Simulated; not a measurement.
# SC2H5F, r2SCAN: a self-consistent calculation at fixed positions

Program: an electronic-structure code (development build), plane waves with its own PAW datasets. The system is an isolated atom, molecule or cluster in a periodic box.

## Input

Lengths are in Å, energies in eV and positions fractional. Keys for the starting density, mixing and convergence are left out.

```yaml
crystal:
  lattice:
    - [9.433278, 0.0, 0.0]
    - [0.0, 10.765756, 0.0]
    - [0.0, 0.0, 10.08283]
  atoms:
    - { symbol: S, position: [0.601665013, 0.643348113, 0.482626148] }
    - { symbol: C, position: [0.524165067, 0.492001226, 0.44790248] }
    - { symbol: C, position: [0.477589518, 0.428519182, 0.579412127] }
    - { symbol: H, position: [0.625913963, 0.672214591, 0.349986819] }
    - { symbol: H, position: [0.599737545, 0.435457509, 0.403584067] }
    - { symbol: H, position: [0.435870525, 0.498354425, 0.386120652] }
    - { symbol: H, position: [0.567496402, 0.441060982, 0.650013181] }
    - { symbol: F, position: [0.374086037, 0.48793789, 0.635331091] }
    - { symbol: H, position: [0.453572044, 0.327785409, 0.564832307] }
kpoints:
  mp_grid: { grid: [1, 1, 1], shift: [0.0, 0.0, 0.0] }
magnetization:
  spin_polarized: false
scf:
  occupations: { method: fermi_dirac }
  lower_state_search: "off"
hamiltonian:
  pseudopotentials: { kind: paw }
  xc: r2scan
basis:
  ecutwfc: 500
```

## Result

- Free energy: -2298.3493 eV per cell, -255.3721 eV per atom (its zero depends on the PAW datasets)
- Energy extrapolated to zero smearing: -2298.3493 eV per cell
- Valence electrons: 26
- k-points at the start of the run: 1
- Spin: not polarised

Electrons near each atom are the smooth valence density's integral over a sphere (radii in Å: S 1.32, C 1.06, H 0.66, F 0.96). The spheres may overlap, only waves up to 11 Å⁻¹ are summed, and the values aren't ionic charges.

| Atom | Electrons |
|---|---|
| S 1 | 5.61 |
| C 2 | 4.62 |
| C 3 | 5.11 |
| H 4 | 0.72 |
| H 5 | 0.95 |
| H 6 | 0.94 |
| H 7 | 0.87 |
| F 8 | 6.95 |
| H 9 | 0.86 |

Long-wave Fourier components of the smooth valence density, as the integral over the cell of the density times exp(-iG·r), in electrons:

| h k l | d, Å | Re | Im |
|---|---|---|---|
| 0 1 0 | 10.766 | -21.2 | 1.45 |
| 0 0 1 | 10.083 | -20.5 | 4.47 |
| 1 0 0 | 9.433 | -20.7 | -0.62 |
| 0 1 1 | 7.359 | 19.0 | -6.14 |
| 0 1 -1 | 7.359 | 14.0 | 3.01 |
| 1 1 0 | 7.095 | 13.6 | 1.66 |
| 1 -1 0 | 7.095 | 20.4 | 2.53 |
| 1 0 1 | 6.888 | 21.2 | -3.72 |
| 1 0 -1 | 6.888 | 11.8 | 2.67 |
| 1 1 1 | 5.802 | -16.6 | 3.24 |
| 1 1 -1 | 5.802 | -4.32 | -3.49 |
| 1 -1 1 | 5.802 | -18.4 | 1.61 |
| 1 -1 -1 | 5.802 | -14.1 | -4.38 |
| 0 2 0 | 5.383 | 11.9 | 0.56 |

This state isn't known to be the ground state.
